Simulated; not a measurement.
# Pt2Li2Sb, a composed functional: a self-consistent calculation at fixed positions

Program: an electronic-structure code (development build), plane waves with its own PAW datasets. The cell is a slab in vacuum. It was generated, and needn't be a real material.

## Input

Lengths are in Å, energies in eV and positions fractional. Keys for the starting density, mixing and convergence are left out.

```yaml
crystal:
  lattice:
    - [3.723967, 0.0, 0.0]
    - [0.044847, 3.652843, 0.0]
    - [0.0, 0.0, 21.64930132]
  atoms:
    - { symbol: Pt, position: [0.687888, 0.689791, 0.55350098] }
    - { symbol: Pt, position: [0.695999, 0.698692, 0.39262237] }
    - { symbol: Li, position: [0.177843, 0.679049, 0.604749] }
    - { symbol: Li, position: [0.682246, 0.198387, 0.60737763] }
    - { symbol: Sb, position: [0.191457, 0.187537, 0.47212575] }
kpoints:
  mp_grid: { grid: [5, 5, 1], shift: [0.0, 0.5, 0.0] }
magnetization:
  spin_polarized: false
scf:
  occupations: { method: fermi_dirac }
  lower_state_search: "off"
hamiltonian:
  pseudopotentials: { kind: paw }
  xc: { exchange: slater, correlation: pbe }
efield:
  axis: 3
  dipole_correction: true
basis:
  ecutwfc: 420
```

## Result

- Free energy: -30978.6959 eV per cell, -6195.7392 eV per atom (its zero depends on the PAW datasets)
- Energy extrapolated to zero smearing: -30978.6497 eV per cell
- Valence electrons: 57
- k-points at the start of the run: 13
- Spin: not polarised

Electrons near each atom are the smooth valence density's integral over a sphere (radii in Å: Pt 1.40, Li 1.40, Sb 1.40). The spheres may overlap, only waves up to 11 Å⁻¹ are summed, and the values aren't ionic charges.

| Atom | Electrons |
|---|---|
| Pt 1 | 17.06 |
| Pt 2 | 16.53 |
| Li 3 | 3.69 |
| Li 4 | 3.69 |
| Sb 5 | 12.76 |

Long-wave Fourier components of the smooth valence density, as its integral over the cell times exp(-iG·r), in electrons:

| h k l | d, Å | Re | Im |
|---|---|---|---|
| 0 0 1 | 21.649 | -50.0 | -4.20 |
| 0 0 2 | 10.825 | 32.1 | 5.43 |
| 0 0 3 | 7.216 | -11.0 | -2.59 |
| 0 0 4 | 5.412 | -5.38 | -2.84 |
| 0 0 5 | 4.330 | 12.7 | 7.76 |
| 1 0 0 | 3.724 | -5.45 | 14.5 |
| 1 0 1 | 3.670 | 6.00 | -10.8 |
| 1 0 -1 | 3.670 | 2.51 | -11.6 |
| 0 1 0 | 3.653 | -5.08 | 14.4 |
| 0 0 6 | 3.608 | -11.4 | -9.36 |
| 0 1 1 | 3.602 | 5.80 | -11.1 |
| 0 1 -1 | 3.602 | 2.04 | -11.3 |
| 1 0 2 | 3.521 | -2.05 | 3.02 |
| 1 0 -2 | 3.521 | -0.39 | 2.66 |

This state isn't known to be the ground state.
